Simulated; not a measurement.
# PdH3Te, PBE: a self-consistent calculation at fixed positions

Program: an electronic-structure code (development build), plane waves with its own PAW datasets. The cell is a crystal's, with a point defect. It was generated, and needn't be a real material.

## Input

Lengths are in Å, energies in eV and positions fractional. Keys for the starting density, mixing and convergence are left out.

```yaml
crystal:
  lattice:
    - [3.794308, -3.8e-05, 0.003681]
    - [-3.8e-05, 3.79223, 0.001042]
    - [0.003681, 0.001042, 3.797984]
  atoms:
    - { symbol: Pd, position: [0.03526, 0.996655, 0.993175] }
    - { symbol: H, position: [0.499769, 0.993452, 0.017655] }
    - { symbol: H, position: [0.994155, 0.506348, 0.943903] }
    - { symbol: H, position: [0.98775, 0.006264, 0.488392] }
    - { symbol: Te, position: [0.527692, 0.498611, 0.513289] }
kpoints:
  mp_grid: { grid: [5, 5, 5], shift: [0.5, 0.0, 0.5] }
magnetization:
  spin_polarized: false
scf:
  occupations: { method: fermi_dirac }
  lower_state_search: "off"
hamiltonian:
  pseudopotentials: { kind: paw }
  xc: pbe
basis:
  ecutwfc: 420
```

## Result

- Free energy: -13997.5550 eV per cell, -2799.5110 eV per atom (its zero depends on the PAW datasets)
- Energy extrapolated to zero smearing: -13997.5110 eV per cell
- Valence electrons: 37
- k-points at the start of the run: 63
- Spin: not polarised

Electrons near each atom are the smooth valence density's integral over a sphere (radii in Å: Pd 1.40, H 0.66, Te 1.40). The spheres may overlap, only waves up to 11 Å⁻¹ are summed, and the values aren't ionic charges.

| Atom | Electrons |
|---|---|
| Pd 1 | 17.35 |
| H 2 | 0.59 |
| H 3 | 0.58 |
| H 4 | 0.58 |
| Te 5 | 13.86 |

Long-wave Fourier components of the smooth valence density, as its integral over the cell times exp(-iG·r), in electrons:

| h k l | d, Å | Re | Im |
|---|---|---|---|
| 0 0 1 | 3.798 | 3.16 | 1.62 |
| 1 0 0 | 3.794 | 3.00 | -0.99 |
| 0 1 0 | 3.792 | 3.18 | 0.22 |
| 1 0 1 | 2.687 | 17.9 | -3.87 |
| 0 1 1 | 2.684 | 18.4 | -0.19 |
| 0 1 -1 | 2.683 | 18.4 | 0.93 |
| 1 -1 0 | 2.682 | 17.9 | -4.06 |
| 1 1 0 | 2.682 | 18.0 | -3.51 |
| 1 0 -1 | 2.682 | 17.9 | -3.78 |
| 1 1 1 | 2.193 | 0.48 | 0.14 |
| 1 -1 1 | 2.192 | 0.47 | -0.14 |
| 1 -1 -1 | 2.190 | 0.05 | -1.66 |
| 1 1 -1 | 2.189 | 0.16 | -1.39 |
| 0 0 2 | 1.899 | 13.2 | -0.13 |

This state isn't known to be the ground state.
